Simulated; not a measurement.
# TiF4, PBE0: a self-consistent calculation at fixed positions

Program: an electronic-structure code (development build), plane waves with its own PAW datasets. The cell is a known structure type with other elements put in, at an estimated volume. It was generated, and needn't be a real material.

## Input

Lengths are in Å, energies in eV and positions fractional. Keys for the starting density, mixing and convergence are left out.

```yaml
crystal:
  lattice:
    - [0.0, 4.086425, 0.0]
    - [4.086425, 0.0, 0.0]
    - [2.043212, 2.043212, -4.06638]
  atoms:
    - { symbol: Ti, position: [0.0, 0.0, 0.0], spin: 1.0 }
    - { symbol: F, position: [0.5, 0.0, 0.0] }
    - { symbol: F, position: [0.0, 0.5, 0.0] }
    - { symbol: F, position: [0.2277, 0.2277, 0.5446] }
    - { symbol: F, position: [0.7723, 0.7723, 0.4554] }
kpoints:
  mp_grid: { grid: [3, 3, 3], shift: [0, 0, 0] }
magnetization:
  spin_polarized: true
scf:
  occupations: { method: fermi_dirac, width: 0.0107 }
hamiltonian:
  pseudopotentials: { kind: paw }
  xc: pbe0
basis:
  ecutwfc: 420
```

## Result

The hybrid ran on the mesh above. Its free energy and density were then corrected to a 5×5×5 mesh, by adding the change that a PBE run showed between the two meshes.

- Free energy: -5737.4735 eV per cell, -1147.4947 eV per atom (its zero depends on the PAW datasets)
- Valence electrons: 40
- k-points at the start of the run: 6
- Spin: collinear, with every site's spin moment under 0.01 μB

Electrons near each atom are the smooth valence density's integral over a sphere (radii in Å: Ti 1.40, F 0.96). The spheres may overlap, only waves up to 11 Å⁻¹ are summed, and the values aren't ionic charges.

| Atom | Electrons |
|---|---|
| Ti 1 | 11.31 |
| F 2 | 6.73 |
| F 3 | 6.73 |
| F 4 | 6.70 |
| F 5 | 6.70 |

Long-wave Fourier components of the smooth valence density, as the integral over the cell of the density times exp(-iG·r), in electrons:

| h k l | d, Å | Re | Im |
|---|---|---|---|
| 0 0 1 | 4.066 | 8.69 | 0.00 |
| 0 1 0 | 3.651 | 9.55 | 0.00 |
| 0 1 1 | 3.651 | 9.55 | 0.00 |
| 1 0 0 | 3.651 | 9.55 | 0.00 |
| 1 0 1 | 3.651 | 9.55 | 0.00 |
| 1 -1 0 | 2.889 | 6.75 | 0.00 |
| 1 1 1 | 2.889 | 6.75 | 0.00 |
| 1 1 2 | 2.355 | -12.6 | 0.00 |
| 1 -1 1 | 2.355 | -12.6 | 0.00 |
| 1 -1 -1 | 2.355 | -12.6 | 0.00 |
| 1 1 0 | 2.355 | -12.6 | 0.00 |
| 1 0 2 | 2.259 | 1.59 | 0.00 |
| 0 1 2 | 2.259 | 1.59 | 0.00 |
| 0 1 -1 | 2.259 | 1.59 | 0.00 |

This state isn't known to be the ground state. A hybrid can settle in a wrong state on a partly filled d or f shell, so these values are doubtful.
